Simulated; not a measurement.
# AlS2Li, r2SCAN: a self-consistent calculation at fixed positions

Program: an electronic-structure code (development build), plane waves with its own PAW datasets. The cell is a known structure type with other elements put in, at an estimated volume. It was generated, and needn't be a real material.

## Input

Lengths are in Å, energies in eV and positions fractional. Keys for the starting density, mixing and convergence are left out.

```yaml
crystal:
  lattice:
    - [3.460766, 0.0, 0.0]
    - [-1.730383, 2.997114, 0.0]
    - [0.0, 0.0, 5.787307]
  atoms:
    - { symbol: Al, position: [0.0, 0.0, 0.0] }
    - { symbol: S, position: [0.3333, 0.6667, 0.25] }
    - { symbol: S, position: [0.6667, 0.3333, 0.75] }
    - { symbol: Li, position: [0.0, 0.0, 0.5] }
kpoints:
  mp_grid: { grid: [6, 6, 3], shift: [0.0, 0.0, 0.5] }
magnetization:
  spin_polarized: false
scf:
  occupations: { method: fermi_dirac, width: 0.0119 }
  lower_state_search: "off"
hamiltonian:
  pseudopotentials: { kind: paw }
  xc: r2scan
basis:
  ecutwfc: 500
```

## Result

- Free energy: -2562.5566 eV per cell, -640.6391 eV per atom (its zero depends on the PAW datasets)
- Energy extrapolated to zero smearing: -2562.5566 eV per cell
- Valence electrons: 18
- k-points at the start of the run: 34
- Spin: not polarised

Electrons near each atom are the smooth valence density's integral over a sphere (radii in Å: Al 1.40, S 1.32, Li 1.40). The spheres may overlap, only waves up to 11 Å⁻¹ are summed, and the values aren't ionic charges.

| Atom | Electrons |
|---|---|
| Al 1 | 2.16 |
| S 2 | 5.51 |
| S 3 | 5.51 |
| Li 4 | 3.06 |

Long-wave Fourier components of the smooth valence density, as the integral over the cell of the density times exp(-iG·r), in electrons:

| h k l | d, Å | Re | Im |
|---|---|---|---|
| 0 0 1 | 5.787 | -0.65 | 0.00 |
| 0 1 0 | 2.997 | -0.40 | 0.00 |
| 1 0 0 | 2.997 | -0.40 | 0.00 |
| 1 -1 0 | 2.997 | -0.40 | 0.00 |
| 0 0 2 | 2.894 | -2.90 | 0.00 |
| 0 1 1 | 2.661 | 2.12 | 0.00 |
| 0 1 -1 | 2.661 | -5.24 | 0.00 |
| 1 0 1 | 2.661 | -5.24 | 0.00 |
| 1 0 -1 | 2.661 | 2.12 | 0.00 |
| 1 -1 1 | 2.661 | 2.12 | 0.00 |
| 1 -1 -1 | 2.661 | -5.23 | 0.00 |
| 0 1 2 | 2.082 | 2.39 | 0.00 |
| 0 1 -2 | 2.082 | 2.28 | 0.00 |
| 1 0 2 | 2.082 | 2.28 | 0.00 |

This state isn't known to be the ground state.
